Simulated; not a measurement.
# HgS4Cd, HSE06: a self-consistent calculation at fixed positions

Program: an electronic-structure code (development build), plane waves with its own PAW datasets. The cell is strained, with displaced atoms. It was generated, and needn't be a real material.

## Input

Lengths are in Å, energies in eV and positions fractional. Keys for the starting density, mixing and convergence are left out.

```yaml
crystal:
  lattice:
    - [-0.012445, -0.031222, 4.387697]
    - [5.841542, -5.866652, 2.218741]
    - [5.974134, 5.986799, -2.251735]
  atoms:
    - { symbol: Hg, position: [0.082546, 0.003836, 0.996602] }
    - { symbol: S, position: [0.461903, 0.020171, 0.246498] }
    - { symbol: S, position: [0.516667, 0.297432, 0.988957] }
    - { symbol: S, position: [0.186237, 0.94938, 0.667318] }
    - { symbol: S, position: [0.794766, 0.735728, 0.96928] }
    - { symbol: Cd, position: [0.806174, 0.496903, 0.486879] }
kpoints:
  mp_grid: { grid: [3, 1, 1], shift: [0, 0, 0] }
magnetization:
  spin_polarized: false
scf:
  occupations: { method: fermi_dirac }
hamiltonian:
  pseudopotentials: { kind: paw }
  xc: hse06
basis:
  ecutwfc: 420
```

## Result

The hybrid ran on the mesh above. Its free energy and density were then corrected to a 5×2×2 mesh, by adding the change that a PBE run showed between the two meshes.

- Free energy: -25673.6089 eV per cell, -4278.9348 eV per atom (its zero depends on the PAW datasets)
- Valence electrons: 64
- k-points at the start of the run: 2
- Spin: not polarised

Electrons near each atom are the smooth valence density's integral over a sphere (radii in Å: Hg 1.40, S 1.32, Cd 1.40). The spheres may overlap, only waves up to 11 Å⁻¹ are summed, and the values aren't ionic charges.

| Atom | Electrons |
|---|---|
| Hg 1 | 18.39 |
| S 2 | 4.92 |
| S 3 | 4.76 |
| S 4 | 4.76 |
| S 5 | 4.77 |
| Cd 6 | 18.45 |

Long-wave Fourier components of the smooth valence density, as its integral over the cell times exp(-iG·r), in electrons:

| h k l | d, Å | Re | Im |
|---|---|---|---|
| 0 0 1 | 8.442 | 8.17 | -0.42 |
| 0 1 0 | 8.272 | 8.34 | 0.40 |
| 0 1 -1 | 5.910 | 33.4 | -1.66 |
| 0 1 1 | 5.907 | 28.2 | 0.11 |
| 0 0 2 | 4.221 | 32.7 | 1.64 |
| 0 2 0 | 4.136 | 30.8 | 2.67 |
| 1 1 -1 | 4.132 | 14.2 | 6.67 |
| 1 0 -1 | 4.120 | 1.41 | -21.4 |
| 1 1 0 | 4.106 | 4.32 | -21.9 |
| 1 0 0 | 4.094 | 13.8 | 6.84 |
| 0 1 -2 | 3.760 | -7.18 | 4.35 |
| 0 1 2 | 3.759 | -6.81 | -5.82 |
| 0 2 -1 | 3.715 | -5.59 | 1.80 |
| 0 2 1 | 3.713 | -10.4 | -3.78 |

This state isn't known to be the ground state.
